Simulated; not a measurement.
# Dy4Ga4H8, PBE: a self-consistent calculation at fixed positions

Program: an electronic-structure code (development build), plane waves with its own PAW datasets. The cell is a known structure type with other elements put in, then strained and with its atoms displaced. It was generated, and needn't be a real material.

## Input

Lengths are in Å, energies in eV and positions fractional. Keys for the starting density, mixing and convergence are left out.

```yaml
crystal:
  lattice:
    - [6.769491, 0.001975, 0.001693]
    - [0.001188, 4.063081, 0.002012]
    - [0.002168, 0.004284, 8.638028]
  atoms:
    - { symbol: Dy, position: [0.373189, 0.282855, 0.164788] }
    - { symbol: Dy, position: [0.114301, 0.753001, 0.68737] }
    - { symbol: Dy, position: [0.844363, 0.278296, 0.330481] }
    - { symbol: Dy, position: [0.624698, 0.751776, 0.840887] }
    - { symbol: Ga, position: [0.441064, 0.297166, 0.542622] }
    - { symbol: Ga, position: [0.067645, 0.763609, 0.032196] }
    - { symbol: Ga, position: [0.930897, 0.245852, 0.944079] }
    - { symbol: Ga, position: [0.584129, 0.723424, 0.457203] }
    - { symbol: H, position: [0.225376, 0.242218, 0.494045] }
    - { symbol: H, position: [0.282071, 0.751077, 0.992281] }
    - { symbol: H, position: [0.733724, 0.250168, 0.011145] }
    - { symbol: H, position: [0.785097, 0.763518, 0.504774] }
    - { symbol: H, position: [0.094626, 0.792512, 0.202267] }
    - { symbol: H, position: [0.399329, 0.235239, 0.702492] }
    - { symbol: H, position: [0.610798, 0.733204, 0.310711] }
    - { symbol: H, position: [0.909273, 0.227076, 0.773081] }
kpoints:
  mp_grid: { grid: [3, 5, 2], shift: [0.0, 0.0, 0.5] }
magnetization:
  spin_polarized: false
scf:
  occupations: { method: fermi_dirac }
  lower_state_search: "off"
hamiltonian:
  pseudopotentials: { kind: paw }
  xc: pbe
basis:
  ecutwfc: 420
```

## Result

- Free energy: -57663.8637 eV per cell, -3603.9915 eV per atom (its zero depends on the PAW datasets)
- Energy extrapolated to zero smearing: -57662.3675 eV per cell
- Valence electrons: 140
- k-points at the start of the run: 15
- Spin: not polarised

Electrons near each atom are the smooth valence density's integral over a sphere (radii in Å: Dy 1.40, Ga 1.40, H 0.66). The spheres may overlap, only waves up to 11 Å⁻¹ are summed, and the values aren't ionic charges.

| Atom | Electrons |
|---|---|
| Dy 1 | 17.90 |
| Dy 2 | 17.90 |
| Dy 3 | 17.95 |
| Dy 4 | 17.90 |
| Ga 5 | 12.91 |
| Ga 6 | 12.83 |
| Ga 7 | 12.87 |
| Ga 8 | 13.25 |
| H 9 | 0.69 |
| H 10 | 0.71 |
| H 11 | 0.73 |
| H 12 | 0.75 |
| H 13 | 0.71 |
| H 14 | 0.74 |
| H 15 | 0.86 |
| H 16 | 0.71 |

Long-wave Fourier components of the smooth valence density, as its integral over the cell times exp(-iG·r), in electrons:

| h k l | d, Å | Re | Im |
|---|---|---|---|
| 0 0 1 | 8.638 | 3.08 | 2.35 |
| 1 0 0 | 6.769 | -1.31 | 4.76 |
| 1 0 1 | 5.330 | 20.3 | 0.85 |
| 1 0 -1 | 5.327 | 15.7 | -8.89 |
| 0 0 2 | 4.319 | 4.01 | 5.29 |
| 0 1 0 | 4.063 | -8.55 | 0.80 |
| 0 1 1 | 3.678 | -31.3 | 6.95 |
| 0 1 -1 | 3.675 | 41.7 | -2.70 |
| 1 0 2 | 3.642 | -47.6 | 2.78 |
| 1 0 -2 | 3.640 | 41.2 | 0.56 |
| 1 1 0 | 3.485 | 6.82 | 2.67 |
| 1 -1 0 | 3.483 | 5.39 | -3.13 |
| 2 0 0 | 3.385 | 19.2 | -2.57 |
| 1 1 1 | 3.233 | -1.67 | 0.22 |

This state isn't known to be the ground state.
